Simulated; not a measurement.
# Br2Li2As2Ga, a composed functional: a self-consistent calculation at fixed positions

Program: an electronic-structure code (development build), plane waves with its own PAW datasets. The cell is a crystal's, with a point defect. It was generated, and needn't be a real material.

## Input

Lengths are in Å, energies in eV and positions fractional. Keys for the starting density, mixing and convergence are left out.

```yaml
crystal:
  lattice:
    - [4.366083, 0.044942, -0.048568]
    - [0.044942, 4.34571, 0.036678]
    - [-0.080996, 0.061168, 7.379407]
  atoms:
    - { symbol: Br, position: [0.019247, 0.992957, 0.022316] }
    - { symbol: Br, position: [0.485085, 0.503359, 0.010382] }
    - { symbol: Li, position: [0.469927, 0.002398, 0.645184] }
    - { symbol: Li, position: [0.00863, 0.510604, 0.335029] }
    - { symbol: As, position: [0.490783, 0.987764, 0.213251] }
    - { symbol: As, position: [0.023278, 0.492919, 0.797228] }
    - { symbol: Ga, position: [0.505314, 0.392172, 0.453354] }
kpoints:
  mp_grid: { grid: [4, 4, 3], shift: [0.0, 0.0, 0.0] }
magnetization:
  spin_polarized: false
scf:
  occupations: { method: fermi_dirac }
  lower_state_search: "off"
hamiltonian:
  pseudopotentials: { kind: paw }
  xc: { exchange: r2scan, correlation: pbesol }
total_charge: 1
basis:
  ecutwfc: 500
```

## Result

- Free energy: -19548.1446 eV per cell, -2792.5921 eV per atom (its zero depends on the PAW datasets)
- Energy extrapolated to zero smearing: -19548.0922 eV per cell
- Valence electrons: 62
- k-points at the start of the run: 26
- Spin: not polarised

Electrons near each atom are the smooth valence density's integral over a sphere (radii in Å: Br 1.40, Li 1.40, As 1.40, Ga 1.40). The spheres may overlap, only waves up to 11 Å⁻¹ are summed, and the values aren't ionic charges.

| Atom | Electrons |
|---|---|
| Br 1 | 6.20 |
| Br 2 | 6.22 |
| Li 3 | 2.53 |
| Li 4 | 2.58 |
| As 5 | 13.93 |
| As 6 | 13.64 |
| Ga 7 | 11.90 |

Long-wave Fourier components of the smooth valence density, as its integral over the cell times exp(-iG·r), in electrons:

| h k l | d, Å | Re | Im |
|---|---|---|---|
| 0 0 1 | 7.377 | 4.60 | -5.15 |
| 1 0 0 | 4.365 | -10.8 | -3.64 |
| 0 1 0 | 4.345 | -8.35 | -5.94 |
| 1 0 -1 | 3.794 | 9.33 | -22.6 |
| 0 1 1 | 3.772 | 6.28 | -10.2 |
| 1 0 1 | 3.720 | 11.6 | 19.6 |
| 0 1 -1 | 3.716 | 6.85 | 22.8 |
| 0 0 2 | 3.689 | -4.81 | 5.07 |
| 1 1 0 | 3.112 | -10.4 | 5.10 |
| 1 -1 0 | 3.047 | -10.8 | -4.40 |
| 1 1 -1 | 2.871 | -4.34 | -2.76 |
| 1 1 1 | 2.863 | -4.90 | -7.26 |
| 1 0 -2 | 2.849 | -7.06 | -5.97 |
| 1 -1 -1 | 2.844 | -1.39 | 8.05 |

This state isn't known to be the ground state.
